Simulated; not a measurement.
# Ni2TiGa, a composed functional: a self-consistent calculation at fixed positions

Program: an electronic-structure code (development build), plane waves with its own PAW datasets. The cell matches entry 1522461 of the Crystallography Open Database, at 1.006 times its volume per atom.

## Input

Lengths are in Å, energies in eV and positions fractional. Keys for the starting density, mixing and convergence are left out.

```yaml
crystal:
  lattice:
    - [0.0, 2.94547868, 2.94547868]
    - [2.94547868, 0.0, 2.94547868]
    - [2.94547868, 2.94547868, 0.0]
  atoms:
    - { symbol: Ni, position: [0.25, 0.25, 0.25] }
    - { symbol: Ni, position: [0.75, 0.75, 0.75] }
    - { symbol: Ti, position: [0.5, 0.5, 0.5] }
    - { symbol: Ga, position: [0.0, 0.0, 0.0] }
kpoints:
  mp_grid: { grid: [5, 5, 5], shift: [0.0, 0.0, 0.0] }
magnetization:
  spin_polarized: false
scf:
  occupations: { method: fermi_dirac }
hamiltonian:
  pseudopotentials: { kind: paw }
  xc: { exchange: { rpw86: 0.79, b88: 0.21 }, correlation: pbe }
basis:
  ecutwfc: 420
```

## Result

- Free energy: -18054.5576 eV per cell, -4513.6394 eV per atom (its zero depends on the PAW datasets)
- Energy extrapolated to zero smearing: -18054.4994 eV per cell
- Valence electrons: 61
- k-points at the start of the run: 10
- Spin: not polarised

Electrons near each atom are the smooth valence density's integral over a sphere (radii in Å: Ni 1.38, Ti 1.40, Ga 1.40). The spheres may overlap, only waves up to 11 Å⁻¹ are summed, and the values aren't ionic charges.

| Atom | Electrons |
|---|---|
| Ni 1 | 17.98 |
| Ni 2 | 17.98 |
| Ti 3 | 11.30 |
| Ga 4 | 12.52 |

Long-wave Fourier components of the smooth valence density, as its integral over the cell times exp(-iG·r), in electrons:

| h k l | d, Å | Re | Im |
|---|---|---|---|
| 0 1 0 | 3.401 | 1.70 | 0.00 |
| 1 0 0 | 3.401 | 1.70 | 0.00 |
| 0 0 1 | 3.401 | 1.70 | 0.00 |
| 1 1 1 | 3.401 | 1.70 | 0.00 |
| 0 1 1 | 2.946 | -10.9 | 0.00 |
| 1 0 1 | 2.946 | -10.9 | 0.00 |
| 1 1 0 | 2.946 | -10.9 | 0.00 |
| 0 1 -1 | 2.083 | 33.8 | 0.00 |
| 1 0 -1 | 2.083 | 33.8 | 0.00 |
| 1 1 2 | 2.083 | 33.8 | 0.00 |
| 1 2 1 | 2.083 | 33.8 | 0.00 |
| 1 -1 0 | 2.083 | 33.8 | 0.00 |
| 2 1 1 | 2.083 | 33.8 | 0.00 |
| 0 1 2 | 1.776 | 2.21 | 0.00 |

This state isn't known to be the ground state.
